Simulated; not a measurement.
# Fe2O4Cs2, a composed functional: a self-consistent calculation at fixed positions

Program: an electronic-structure code (development build), plane waves with its own PAW datasets. The cell is a known structure type with other elements put in, then strained and with its atoms displaced. It was generated, and needn't be a real material.

## Input

Lengths are in Å, energies in eV and positions fractional. Keys for the starting density, mixing and convergence are left out.

```yaml
crystal:
  lattice:
    - [6.062829, -0.086484, 0.041323]
    - [-3.106312, 5.433791, -0.021213]
    - [0.086208, -3.594255, 5.395447]
  atoms:
    - { symbol: Fe, position: [0.367146, 0.748315, 0.121033] }
    - { symbol: Fe, position: [0.618701, 0.245653, 0.880993] }
    - { symbol: O, position: [0.496698, 0.997609, 0.504157] }
    - { symbol: O, position: [0.498579, 0.994456, 0.988484] }
    - { symbol: O, position: [0.997929, 0.50341, 0.007834] }
    - { symbol: O, position: [0.507777, 0.503471, 0.99858] }
    - { symbol: Cs, position: [0.130048, 0.257013, 0.374731] }
    - { symbol: Cs, position: [0.878313, 0.749773, 0.619569] }
kpoints:
  mp_grid: { grid: [4, 4, 4], shift: [0.5, 0.0, 0.5] }
magnetization:
  spin_polarized: false
scf:
  occupations: { method: fermi_dirac, width: 0.022 }
  lower_state_search: "off"
hamiltonian:
  pseudopotentials: { kind: paw }
  xc: { exchange: { rpw86: 0.34, slater: 0.66 }, correlation: pbesol }
basis:
  ecutwfc: 420
```

## Result

- Free energy: -22195.1842 eV per cell, -2774.3980 eV per atom (its zero depends on the PAW datasets)
- Energy extrapolated to zero smearing: -22195.1774 eV per cell
- Valence electrons: 74
- k-points at the start of the run: 32
- Spin: not polarised

Electrons near each atom are the smooth valence density's integral over a sphere (radii in Å: Fe 1.40, O 0.95, Cs 1.40). The spheres may overlap, only waves up to 11 Å⁻¹ are summed, and the values aren't ionic charges.

| Atom | Electrons |
|---|---|
| Fe 1 | 16.01 |
| Fe 2 | 16.25 |
| O 3 | 5.44 |
| O 4 | 5.53 |
| O 5 | 5.54 |
| O 6 | 5.51 |
| Cs 7 | 6.63 |
| Cs 8 | 6.64 |

Long-wave Fourier components of the smooth valence density, as its integral over the cell times exp(-iG·r), in electrons:

| h k l | d, Å | Re | Im |
|---|---|---|---|
| 0 0 1 | 5.395 | 22.9 | 0.03 |
| 0 1 -1 | 5.113 | -21.7 | -1.22 |
| 1 -1 0 | 5.059 | -22.9 | -0.77 |
| 1 0 0 | 4.985 | -22.4 | -0.91 |
| 1 -1 1 | 4.486 | -1.12 | -0.39 |
| 0 1 0 | 4.486 | 0.02 | 0.53 |
| 1 0 -1 | 4.364 | -0.78 | 1.19 |
| 0 1 -2 | 3.235 | -30.2 | -0.73 |
| 1 0 1 | 3.216 | -30.0 | -1.23 |
| 1 -1 -1 | 3.208 | -29.9 | -0.54 |
| 1 -2 1 | 3.129 | 29.4 | 0.02 |
| 1 1 -1 | 3.053 | 28.8 | 1.06 |
| 2 -1 0 | 3.030 | 28.6 | 1.58 |
| 1 -1 2 | 2.784 | 2.13 | 0.01 |

This state isn't known to be the ground state.
